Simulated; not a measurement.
# TmMn6Ge6, RPBE: a self-consistent calculation at fixed positions

Program: an electronic-structure code (development build), plane waves with its own PAW datasets. The cell matches entry 1006092 of the Crystallography Open Database, at 0.996 times its volume per atom.

## Input

Lengths are in Å, energies in eV and positions fractional. Keys for the starting density, mixing and convergence are left out.

```yaml
crystal:
  lattice:
    - [2.600177, 4.503635, 0.0]
    - [-2.600177, 4.503635, 0.0]
    - [0.0, 0.0, 8.133176]
  atoms:
    - { symbol: Tm, position: [0.0, 0.0, 0.0] }
    - { symbol: Mn, position: [0.5, 0.5, 0.249] }
    - { symbol: Mn, position: [0.5, 0.0, 0.249] }
    - { symbol: Mn, position: [0.0, 0.5, 0.249] }
    - { symbol: Mn, position: [0.0, 0.5, 0.751] }
    - { symbol: Mn, position: [0.5, 0.0, 0.751] }
    - { symbol: Mn, position: [0.5, 0.5, 0.751] }
    - { symbol: Ge, position: [0.3333, 0.3334, 0.5] }
    - { symbol: Ge, position: [0.6666, 0.6667, 0.5] }
    - { symbol: Ge, position: [0.3333, 0.3334, 0.0] }
    - { symbol: Ge, position: [0.6666, 0.6667, 0.0] }
    - { symbol: Ge, position: [0.0, 0.0, 0.346] }
    - { symbol: Ge, position: [0.0, 0.0, 0.654] }
kpoints:
  mp_grid: { grid: [4, 4, 3], shift: [0.0, 0.0, 0.5] }
magnetization:
  spin_polarized: false
scf:
  occupations: { method: fermi_dirac }
  lower_state_search: "off"
hamiltonian:
  pseudopotentials: { kind: paw }
  xc: rpbe
basis:
  ecutwfc: 420
```

## Result

- Free energy: -62150.0034 eV per cell, -4780.7695 eV per atom (its zero depends on the PAW datasets)
- Energy extrapolated to zero smearing: -62149.5047 eV per cell
- Valence electrons: 197
- k-points at the start of the run: 14
- Spin: not polarised

Electrons near each atom are the smooth valence density's integral over a sphere (radii in Å: Tm 1.40, Mn 1.40, Ge 1.40). The spheres may overlap, only waves up to 11 Å⁻¹ are summed, and the values aren't ionic charges.

| Atom | Electrons |
|---|---|
| Tm 1 | 21.00 |
| Mn 2 | 14.80 |
| Mn 3 | 14.80 |
| Mn 4 | 14.80 |
| Mn 5 | 14.80 |
| Mn 6 | 14.80 |
| Mn 7 | 14.80 |
| Ge 8 | 13.12 |
| Ge 9 | 13.12 |
| Ge 10 | 13.26 |
| Ge 11 | 13.26 |
| Ge 12 | 13.03 |
| Ge 13 | 13.03 |

Long-wave Fourier components of the smooth valence density, as its integral over the cell times exp(-iG·r), in electrons:

| h k l | d, Å | Re | Im |
|---|---|---|---|
| 0 0 1 | 8.133 | 7.20 | 0.00 |
| 0 1 0 | 4.504 | -6.20 | 0.01 |
| 1 0 0 | 4.504 | -6.20 | -0.01 |
| 1 1 0 | 4.504 | -6.19 | 0.00 |
| 0 0 2 | 4.067 | -17.9 | 0.00 |
| 0 1 1 | 3.940 | 5.35 | 0.00 |
| 0 1 -1 | 3.940 | 5.35 | 0.00 |
| 1 0 1 | 3.940 | 5.35 | 0.00 |
| 1 0 -1 | 3.940 | 5.35 | 0.00 |
| 1 1 1 | 3.940 | 5.35 | 0.00 |
| 1 1 -1 | 3.940 | 5.35 | 0.00 |
| 0 1 2 | 3.018 | 10.5 | 0.01 |
| 0 1 -2 | 3.018 | 10.5 | 0.01 |
| 1 0 2 | 3.018 | 10.5 | -0.01 |

This state isn't known to be the ground state.
